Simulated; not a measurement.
# Tl4KSe6, PBE: a self-consistent calculation at fixed positions

Program: an electronic-structure code (development build), plane waves with its own PAW datasets. The cell is a crystal's, with a point defect. It was generated, and needn't be a real material.

## Input

Lengths are in Å, energies in eV and positions fractional. Keys for the starting density, mixing and convergence are left out.

```yaml
crystal:
  lattice:
    - [8.385437, -0.052285, -0.134135]
    - [-0.024886, 4.046584, 0.117831]
    - [-1.586758, 0.328591, 11.559024]
  atoms:
    - { symbol: Tl, position: [0.090509, 0.241709, 0.651817] }
    - { symbol: Tl, position: [0.93176, 0.740137, 0.334245] }
    - { symbol: Tl, position: [0.748184, 0.198501, 0.004911] }
    - { symbol: Tl, position: [0.2812, 0.71986, 0.004789] }
    - { symbol: K, position: [0.572775, 0.707764, 0.655533] }
    - { symbol: Se, position: [0.13924, 0.264726, 0.19657] }
    - { symbol: Se, position: [0.838804, 0.728921, 0.796153] }
    - { symbol: Se, position: [0.467471, 0.225481, 0.792455] }
    - { symbol: Se, position: [0.542787, 0.764746, 0.226162] }
    - { symbol: Se, position: [0.706672, 0.255902, 0.514509] }
    - { symbol: Se, position: [0.319427, 0.794619, 0.485832] }
kpoints:
  mp_grid: { grid: [2, 5, 2], shift: [0.0, 0.0, 0.5] }
magnetization:
  spin_polarized: false
scf:
  occupations: { method: cold, width: 0.1107 }
hamiltonian:
  pseudopotentials: { kind: paw }
  xc: pbe
total_charge: -2
basis:
  ecutwfc: 420
```

## Result

- Free energy: -80115.8711 eV per cell, -7283.2610 eV per atom (its zero depends on the PAW datasets)
- Energy extrapolated to zero smearing: -80115.8724 eV per cell
- Valence electrons: 159
- k-points at the start of the run: 10
- Spin: not polarised

Electrons near each atom are the smooth valence density's integral over a sphere (radii in Å: Tl 1.40, K 1.40, Se 1.40). The spheres may overlap, only waves up to 11 Å⁻¹ are summed, and the values aren't ionic charges.

| Atom | Electrons |
|---|---|
| Tl 1 | 11.13 |
| Tl 2 | 11.14 |
| Tl 3 | 11.15 |
| Tl 4 | 11.17 |
| K 5 | 8.21 |
| Se 6 | 14.76 |
| Se 7 | 14.85 |
| Se 8 | 14.90 |
| Se 9 | 14.68 |
| Se 10 | 14.77 |
| Se 11 | 14.74 |

Long-wave Fourier components of the smooth valence density, as its integral over the cell times exp(-iG·r), in electrons:

| h k l | d, Å | Re | Im |
|---|---|---|---|
| 0 0 1 | 11.518 | -8.52 | 5.62 |
| 1 0 0 | 8.289 | -11.4 | 5.42 |
| 1 0 -1 | 7.270 | 13.0 | 6.30 |
| 1 0 1 | 6.291 | -11.5 | -9.55 |
| 0 0 2 | 5.759 | -11.4 | -6.94 |
| 1 0 -2 | 5.106 | 6.71 | -4.18 |
| 1 0 2 | 4.426 | -15.6 | -1.96 |
| 2 0 0 | 4.145 | -8.16 | -2.50 |
| 2 0 -1 | 4.103 | 13.5 | 4.89 |
| 0 1 0 | 4.042 | 2.76 | 5.90 |
| 0 1 1 | 3.883 | 11.2 | -4.55 |
| 0 0 3 | 3.839 | -18.8 | 3.13 |
| 0 1 -1 | 3.748 | -13.1 | -3.13 |
| 2 0 1 | 3.724 | -18.1 | 2.10 |

This state isn't known to be the ground state.
